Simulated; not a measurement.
# NbSnB2O6, a composed functional: a self-consistent calculation at fixed positions

Program: an electronic-structure code (development build), plane waves with its own PAW datasets. The cell is a known structure type with other elements put in, at an estimated volume. It was generated, and needn't be a real material.

## Input

Lengths are in Å, energies in eV and positions fractional. Keys for the starting density, mixing and convergence are left out.

```yaml
crystal:
  lattice:
    - [4.87572191, 0.0, 0.0]
    - [-2.43786095, 4.22250193, 0.0]
    - [0.0, -2.81499725, 5.22857681]
  atoms:
    - { symbol: Nb, position: [0.0, 0.0, 0.0] }
    - { symbol: Sn, position: [0.5, 0.0, 0.5] }
    - { symbol: B, position: [0.2444, 0.4888, 0.7332] }
    - { symbol: B, position: [0.7556, 0.5112, 0.2668] }
    - { symbol: O, position: [0.5253, 0.4751, 0.7359] }
    - { symbol: O, position: [0.2608, 0.7861, 0.7359] }
    - { symbol: O, position: [0.9498, 0.2106, 0.7359] }
    - { symbol: O, position: [0.4747, 0.5249, 0.2641] }
    - { symbol: O, position: [0.7392, 0.2139, 0.2641] }
    - { symbol: O, position: [0.0502, 0.7894, 0.2641] }
kpoints:
  mp_grid: { grid: [5, 5, 4], shift: [0.0, 0.0, 0.0] }
magnetization:
  spin_polarized: false
scf:
  occupations: { method: fermi_dirac }
  lower_state_search: "off"
hamiltonian:
  pseudopotentials: { kind: paw }
  xc: { exchange: rpbe, correlation: lyp }
basis:
  ecutwfc: 420
```

## Result

- Free energy: -14323.4148 eV per cell, -1432.3415 eV per atom (its zero depends on the PAW datasets)
- Energy extrapolated to zero smearing: -14323.2889 eV per cell
- Valence electrons: 69
- k-points at the start of the run: 51
- Spin: not polarised

Electrons near each atom are the smooth valence density's integral over a sphere (radii in Å: Nb 1.40, Sn 1.40, B 1.15, O 0.95). The spheres may overlap, only waves up to 11 Å⁻¹ are summed, and the values aren't ionic charges.

| Atom | Electrons |
|---|---|
| Nb 1 | 11.17 |
| Sn 2 | 12.60 |
| B 3 | 4.98 |
| B 4 | 4.98 |
| O 5 | 5.90 |
| O 6 | 5.90 |
| O 7 | 5.90 |
| O 8 | 5.90 |
| O 9 | 5.90 |
| O 10 | 5.90 |

Long-wave Fourier components of the smooth valence density, as its integral over the cell times exp(-iG·r), in electrons:

| h k l | d, Å | Re | Im |
|---|---|---|---|
| 0 0 1 | 5.229 | -4.39 | 0.00 |
| 0 1 -1 | 4.077 | -2.12 | 0.00 |
| 1 0 0 | 4.077 | -2.12 | 0.00 |
| 1 -1 0 | 4.077 | -2.12 | 0.00 |
| 0 1 0 | 3.718 | 9.33 | 0.00 |
| 1 0 -1 | 3.718 | 9.33 | 0.00 |
| 1 -1 1 | 3.718 | 9.33 | 0.00 |
| 0 1 -2 | 2.873 | 21.2 | 0.00 |
| 1 0 1 | 2.873 | 21.2 | 0.00 |
| 1 -1 -1 | 2.873 | 21.2 | 0.00 |
| 0 0 2 | 2.614 | -13.0 | 0.00 |
| 0 1 1 | 2.518 | 0.52 | 0.00 |
| 1 0 -2 | 2.518 | 0.52 | 0.00 |
| 1 -1 2 | 2.518 | 0.52 | 0.00 |

This state isn't known to be the ground state.
